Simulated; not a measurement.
# Rb2O2, r2SCAN: a self-consistent calculation at fixed positions

Program: an electronic-structure code (development build), plane waves with its own PAW datasets. The cell is a known structure type with other elements put in, then strained and with its atoms displaced. It was generated, and needn't be a real material.

## Input

Lengths are in Å, energies in eV and positions fractional. Keys for the starting density, mixing and convergence are left out.

```yaml
crystal:
  lattice:
    - [4.678876, -0.003504, 0.0071]
    - [2.343765, -5.765332, -0.008458]
    - [-0.006406, -0.008771, -4.229127]
  atoms:
    - { symbol: Rb, position: [0.118377, 0.71921, 0.717031] }
    - { symbol: Rb, position: [0.891033, 0.272252, 0.252482] }
    - { symbol: O, position: [0.429542, 0.129107, 0.742761] }
    - { symbol: O, position: [0.559139, 0.863884, 0.269558] }
kpoints:
  mp_grid: { grid: [4, 3, 4], shift: [0.5, 0.0, 0.0] }
magnetization:
  spin_polarized: false
scf:
  occupations: { method: fermi_dirac, width: 0.0975 }
  lower_state_search: "off"
hamiltonian:
  pseudopotentials: { kind: paw }
  xc: r2scan
basis:
  ecutwfc: 500
```

## Result

- Free energy: -7689.0554 eV per cell, -1922.2638 eV per atom (its zero depends on the PAW datasets)
- Energy extrapolated to zero smearing: -7688.9827 eV per cell
- Valence electrons: 30
- k-points at the start of the run: 24
- Spin: not polarised

Electrons near each atom are the smooth valence density's integral over a sphere (radii in Å: Rb 1.40, O 0.95). The spheres may overlap, only waves up to 11 Å⁻¹ are summed, and the values aren't ionic charges.

| Atom | Electrons |
|---|---|
| Rb 1 | 7.44 |
| Rb 2 | 7.44 |
| O 3 | 5.29 |
| O 4 | 5.29 |

Long-wave Fourier components of the smooth valence density, as the integral over the cell of the density times exp(-iG·r), in electrons:

| h k l | d, Å | Re | Im |
|---|---|---|---|
| 0 1 0 | 5.763 | 5.56 | 0.11 |
| 1 1 0 | 4.338 | -3.64 | -0.58 |
| 1 0 0 | 4.333 | -0.96 | -0.61 |
| 0 0 1 | 4.229 | -2.21 | -0.09 |
| 0 1 1 | 3.416 | -2.52 | -1.25 |
| 0 1 -1 | 3.403 | 1.92 | -1.13 |
| 1 0 -1 | 3.033 | -9.11 | 0.56 |
| 1 1 -1 | 3.030 | 11.1 | -0.23 |
| 1 1 1 | 3.026 | -10.7 | -0.77 |
| 1 0 1 | 3.020 | 9.08 | 0.31 |
| 1 2 0 | 2.972 | -10.3 | -0.40 |
| 1 -1 0 | 2.967 | -9.19 | 0.32 |
| 0 2 0 | 2.882 | -8.42 | -0.44 |
| 1 -1 -1 | 2.435 | -9.96 | 0.13 |

This state isn't known to be the ground state.
